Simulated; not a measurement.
# Hg4Na2, a composed functional: a self-consistent calculation at fixed positions

Program: an electronic-structure code (development build), plane waves with its own PAW datasets. The cell is a slab in vacuum. It was generated, and needn't be a real material.

## Input

Lengths are in Å, energies in eV and positions fractional. Keys for the starting density, mixing and convergence are left out.

```yaml
crystal:
  lattice:
    - [5.117532, 0.0, 0.0]
    - [2.453967, 5.665765, 0.0]
    - [0.0, 0.0, 15.927582]
  atoms:
    - { symbol: Hg, position: [0.405712, 0.228151, 0.055448] }
    - { symbol: Hg, position: [0.618391, 0.855667, 0.216625] }
    - { symbol: Hg, position: [0.782357, 0.43723, 0.107059] }
    - { symbol: Hg, position: [0.929132, 0.093502, 0.285488] }
    - { symbol: Na, position: [0.071497, 0.81112, 0.091564] }
    - { symbol: Na, position: [0.231418, 0.476703, 0.246758] }
kpoints:
  mp_grid: { grid: [4, 3, 1], shift: [0.0, 0.0, 0.0] }
magnetization:
  spin_polarized: false
scf:
  occupations: { method: fermi_dirac, width: 0.1178 }
  lower_state_search: "off"
hamiltonian:
  pseudopotentials: { kind: paw }
  xc: { exchange: { slater: 0.67, rpw86: 0.33 }, correlation: lda }
basis:
  ecutwfc: 420
```

## Result

- Free energy: -57666.0808 eV per cell, -9611.0135 eV per atom (its zero depends on the PAW datasets)
- Energy extrapolated to zero smearing: -57666.0325 eV per cell
- Valence electrons: 98
- k-points at the start of the run: 7
- Spin: not polarised

Electrons near each atom are the smooth valence density's integral over a sphere (radii in Å: Hg 1.40, Na 1.40). The spheres may overlap, only waves up to 11 Å⁻¹ are summed, and the values aren't ionic charges.

| Atom | Electrons |
|---|---|
| Hg 1 | 18.54 |
| Hg 2 | 18.58 |
| Hg 3 | 18.57 |
| Hg 4 | 18.53 |
| Na 5 | 8.23 |
| Na 6 | 8.21 |

Long-wave Fourier components of the smooth valence density, as its integral over the cell times exp(-iG·r), in electrons:

| h k l | d, Å | Re | Im |
|---|---|---|---|
| 0 0 1 | 15.928 | 41.1 | -70.9 |
| 0 0 2 | 7.964 | -20.3 | -37.6 |
| 0 1 0 | 5.666 | 6.62 | -13.6 |
| 0 1 1 | 5.338 | -11.9 | -19.0 |
| 0 1 -1 | 5.338 | -5.71 | -1.09 |
| 0 0 3 | 5.309 | -0.06 | -2.87 |
| 1 0 0 | 4.696 | 0.23 | 14.1 |
| 1 1 0 | 4.631 | -4.10 | 3.59 |
| 0 1 2 | 4.617 | -15.1 | -0.64 |
| 0 1 -2 | 4.617 | -13.4 | -25.9 |
| 1 0 1 | 4.504 | 4.89 | -2.97 |
| 1 0 -1 | 4.504 | -24.7 | 6.35 |
| 1 1 1 | 4.447 | -10.2 | 3.98 |
| 1 1 -1 | 4.447 | -9.34 | 2.60 |

This state isn't known to be the ground state.
